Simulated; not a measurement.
# CsP3Zn4, r2SCAN: a self-consistent calculation at fixed positions

Program: an electronic-structure code (development build), plane waves with its own PAW datasets. The cell is a slab in vacuum. It was generated, and needn't be a real material.

## Input

Lengths are in Å, energies in eV and positions fractional. Keys for the starting density, mixing and convergence are left out.

```yaml
crystal:
  lattice:
    - [4.123599, 0.0, 0.0]
    - [-0.284179, -11.433177, 0.0]
    - [0.0, 0.0, 16.793795]
  atoms:
    - { symbol: Cs, position: [0.969533, 0.531084, 0.050196] }
    - { symbol: P, position: [0.633516, 0.763739, 0.126009] }
    - { symbol: P, position: [0.550126, 0.411245, 0.216347] }
    - { symbol: P, position: [0.042274, 0.098103, 0.171693] }
    - { symbol: Zn, position: [0.493767, 0.96051, 0.204646] }
    - { symbol: Zn, position: [0.042172, 0.865549, 0.104746] }
    - { symbol: Zn, position: [0.547802, 0.263702, 0.132188] }
    - { symbol: Zn, position: [0.029556, 0.203109, 0.03778] }
kpoints:
  mp_grid: { grid: [5, 2, 1], shift: [0.5, 0.5, 0.0] }
magnetization:
  spin_polarized: false
scf:
  occupations: { method: fermi_dirac }
  lower_state_search: "off"
hamiltonian:
  pseudopotentials: { kind: paw }
  xc: r2scan
basis:
  ecutwfc: 500
```

## Result

- Free energy: -21260.9585 eV per cell, -2657.6198 eV per atom (its zero depends on the PAW datasets)
- Energy extrapolated to zero smearing: -21260.8500 eV per cell
- Valence electrons: 72
- k-points at the start of the run: 5
- Spin: not polarised

Electrons near each atom are the smooth valence density's integral over a sphere (radii in Å: Cs 1.40, P 1.39, Zn 1.40). The spheres may overlap, only waves up to 11 Å⁻¹ are summed, and the values aren't ionic charges.

| Atom | Electrons |
|---|---|
| Cs 1 | 6.70 |
| P 2 | 4.49 |
| P 3 | 4.07 |
| P 4 | 4.21 |
| Zn 5 | 10.94 |
| Zn 6 | 11.34 |
| Zn 7 | 11.24 |
| Zn 8 | 10.97 |

Long-wave Fourier components of the smooth valence density, as its integral over the cell times exp(-iG·r), in electrons:

| h k l | d, Å | Re | Im |
|---|---|---|---|
| 0 0 1 | 16.794 | 46.9 | -45.4 |
| 0 1 0 | 11.433 | 13.6 | -10.1 |
| 0 1 1 | 9.451 | 1.72 | -20.5 |
| 0 1 -1 | 9.451 | 9.76 | 4.72 |
| 0 0 2 | 8.397 | 1.87 | -48.1 |
| 0 1 2 | 6.768 | -12.4 | -15.2 |
| 0 1 -2 | 6.768 | -4.11 | 6.78 |
| 0 2 0 | 5.717 | -6.56 | 9.64 |
| 0 0 3 | 5.598 | -17.6 | -20.6 |
| 0 2 1 | 5.412 | 0.62 | 2.53 |
| 0 2 -1 | 5.412 | -21.2 | 2.72 |
| 0 1 3 | 5.028 | -14.1 | -1.97 |
| 0 1 -3 | 5.028 | -9.78 | -4.18 |
| 0 2 2 | 4.725 | -2.73 | -0.27 |

This state isn't known to be the ground state.
